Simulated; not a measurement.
# Pr4Co4Ce4, r2SCAN: a self-consistent calculation at fixed positions

Program: an electronic-structure code (development build), plane waves with its own PAW datasets. The cell is a known structure type with other elements put in, at an estimated volume. It was generated, and needn't be a real material.

## Input

Lengths are in Å, energies in eV and positions fractional. Keys for the starting density, mixing and convergence are left out.

```yaml
crystal:
  lattice:
    - [7.633225, 0.0, 0.0]
    - [0.0, 4.762541, 0.0]
    - [0.0, 0.0, 8.081643]
  atoms:
    - { symbol: Pr, position: [0.301, 0.25, 0.41] }
    - { symbol: Pr, position: [0.199, 0.75, 0.91] }
    - { symbol: Pr, position: [0.801, 0.25, 0.09] }
    - { symbol: Pr, position: [0.699, 0.75, 0.59] }
    - { symbol: Co, position: [0.199, 0.25, 0.09] }
    - { symbol: Co, position: [0.301, 0.75, 0.59] }
    - { symbol: Co, position: [0.699, 0.25, 0.41] }
    - { symbol: Co, position: [0.801, 0.75, 0.91] }
    - { symbol: Ce, position: [0.0, 0.25, 0.7] }
    - { symbol: Ce, position: [0.5, 0.75, 0.2] }
    - { symbol: Ce, position: [0.5, 0.25, 0.8] }
    - { symbol: Ce, position: [0.0, 0.75, 0.3] }
kpoints:
  mp_grid: { grid: [3, 4, 3], shift: [0.5, 0.5, 0.0] }
magnetization:
  spin_polarized: false
scf:
  occupations: { method: fermi_dirac }
  lower_state_search: standard
hamiltonian:
  pseudopotentials: { kind: paw }
  xc: r2scan
basis:
  ecutwfc: 500
```

## Result

- Free energy: -74673.1450 eV per cell, -6222.7621 eV per atom (its zero depends on the PAW datasets)
- Energy extrapolated to zero smearing: -74672.2326 eV per cell
- Valence electrons: 168
- k-points at the start of the run: 8
- Spin: not polarised

Electrons near each atom are the smooth valence density's integral over a sphere (radii in Å: Pr 1.40, Co 1.39, Ce 1.40). The spheres may overlap, only waves up to 11 Å⁻¹ are summed, and the values aren't ionic charges.

| Atom | Electrons |
|---|---|
| Pr 1 | 10.64 |
| Pr 2 | 10.64 |
| Pr 3 | 10.64 |
| Pr 4 | 10.64 |
| Co 5 | 16.59 |
| Co 6 | 16.59 |
| Co 7 | 16.59 |
| Co 8 | 16.59 |
| Ce 9 | 9.32 |
| Ce 10 | 9.32 |
| Ce 11 | 9.32 |
| Ce 12 | 9.32 |

Long-wave Fourier components of the smooth valence density, as its integral over the cell times exp(-iG·r), in electrons:

| h k l | d, Å | Re | Im |
|---|---|---|---|
| 1 0 1 | 5.549 | 16.2 | 0.00 |
| 1 0 -1 | 5.549 | 16.2 | 0.00 |
| 0 1 1 | 4.103 | -21.8 | 0.00 |
| 0 1 -1 | 4.103 | 21.8 | 0.00 |
| 0 0 2 | 4.041 | 15.9 | 0.00 |
| 2 0 0 | 3.817 | -43.6 | 0.00 |
| 1 1 1 | 3.614 | -21.7 | 0.00 |
| 1 1 -1 | 3.614 | -21.7 | 0.00 |
| 1 -1 1 | 3.614 | 21.7 | 0.00 |
| 1 -1 -1 | 3.614 | 21.7 | 0.00 |
| 1 0 2 | 3.571 | -23.4 | 0.00 |
| 1 0 -2 | 3.571 | 23.4 | 0.00 |
| 2 0 1 | 3.451 | -8.70 | 0.00 |
| 2 0 -1 | 3.451 | 8.70 | 0.00 |

This state isn't known to be the ground state.
